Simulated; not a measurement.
# Ge2H6B6, a composed functional: a self-consistent calculation at fixed positions

Program: an electronic-structure code (development build), plane waves with its own PAW datasets. The cell is a known structure type with other elements put in, at an estimated volume. It was generated, and needn't be a real material.

## Input

Lengths are in Å, energies in eV and positions fractional. Keys for the starting density, mixing and convergence are left out.

```yaml
crystal:
  lattice:
    - [0.0, 4.196281, 4.196281]
    - [4.196281, 0.0, 4.196281]
    - [4.196281, 4.196281, 0.0]
  atoms:
    - { symbol: Ge, position: [0.25, 0.25, 0.25] }
    - { symbol: Ge, position: [0.75, 0.75, 0.75] }
    - { symbol: H, position: [0.7565, 0.2435, 0.2435] }
    - { symbol: H, position: [0.2435, 0.7565, 0.2435] }
    - { symbol: H, position: [0.2435, 0.7565, 0.7565] }
    - { symbol: H, position: [0.7565, 0.2435, 0.7565] }
    - { symbol: H, position: [0.2435, 0.2435, 0.7565] }
    - { symbol: H, position: [0.7565, 0.7565, 0.2435] }
    - { symbol: B, position: [0.8726, 0.1274, 0.1274] }
    - { symbol: B, position: [0.1274, 0.8726, 0.1274] }
    - { symbol: B, position: [0.1274, 0.8726, 0.8726] }
    - { symbol: B, position: [0.8726, 0.1274, 0.8726] }
    - { symbol: B, position: [0.1274, 0.1274, 0.8726] }
    - { symbol: B, position: [0.8726, 0.8726, 0.1274] }
kpoints:
  mp_grid: { grid: [4, 4, 4], shift: [0.0, 0.0, 0.0] }
magnetization:
  spin_polarized: false
scf:
  occupations: { method: gaussian, width: 0.0143 }
  lower_state_search: "off"
hamiltonian:
  pseudopotentials: { kind: paw }
  xc: { exchange: b88, correlation: pbe }
basis:
  ecutwfc: 420
```

## Result

- Free energy: -9629.4222 eV per cell, -687.8159 eV per atom (its zero depends on the PAW datasets)
- Energy extrapolated to zero smearing: -9629.4208 eV per cell
- Valence electrons: 52
- k-points at the start of the run: 8
- Spin: not polarised

Electrons near each atom are the smooth valence density's integral over a sphere (radii in Å: Ge 1.40, H 0.66, B 1.15). The spheres may overlap, only waves up to 11 Å⁻¹ are summed, and the values aren't ionic charges.

| Atom | Electrons |
|---|---|
| Ge 1 | 12.18 |
| Ge 2 | 12.18 |
| H 3 | 0.99 |
| H 4 | 0.99 |
| H 5 | 0.99 |
| H 6 | 0.99 |
| H 7 | 0.99 |
| H 8 | 0.99 |
| B 9 | 4.73 |
| B 10 | 4.73 |
| B 11 | 4.73 |
| B 12 | 4.73 |
| B 13 | 4.73 |
| B 14 | 4.73 |

Long-wave Fourier components of the smooth valence density, as its integral over the cell times exp(-iG·r), in electrons:

| h k l | d, Å | Re | Im |
|---|---|---|---|
| 0 0 1 | 4.845 | 9.85 | 0.00 |
| 0 1 0 | 4.845 | 9.85 | 0.00 |
| 1 0 0 | 4.845 | 9.85 | 0.00 |
| 1 1 1 | 4.845 | 9.85 | 0.00 |
| 0 1 1 | 4.196 | -12.1 | 0.00 |
| 1 0 1 | 4.196 | -12.1 | 0.00 |
| 1 1 0 | 4.196 | -12.1 | 0.00 |
| 0 1 -1 | 2.967 | 20.3 | 0.00 |
| 1 0 -1 | 2.967 | 20.3 | 0.00 |
| 1 1 2 | 2.967 | 20.3 | 0.00 |
| 1 2 1 | 2.967 | 20.3 | 0.00 |
| 1 -1 0 | 2.967 | 20.3 | 0.00 |
| 2 1 1 | 2.967 | 20.3 | 0.00 |
| 0 1 2 | 2.530 | 1.47 | 0.00 |

This state isn't known to be the ground state.
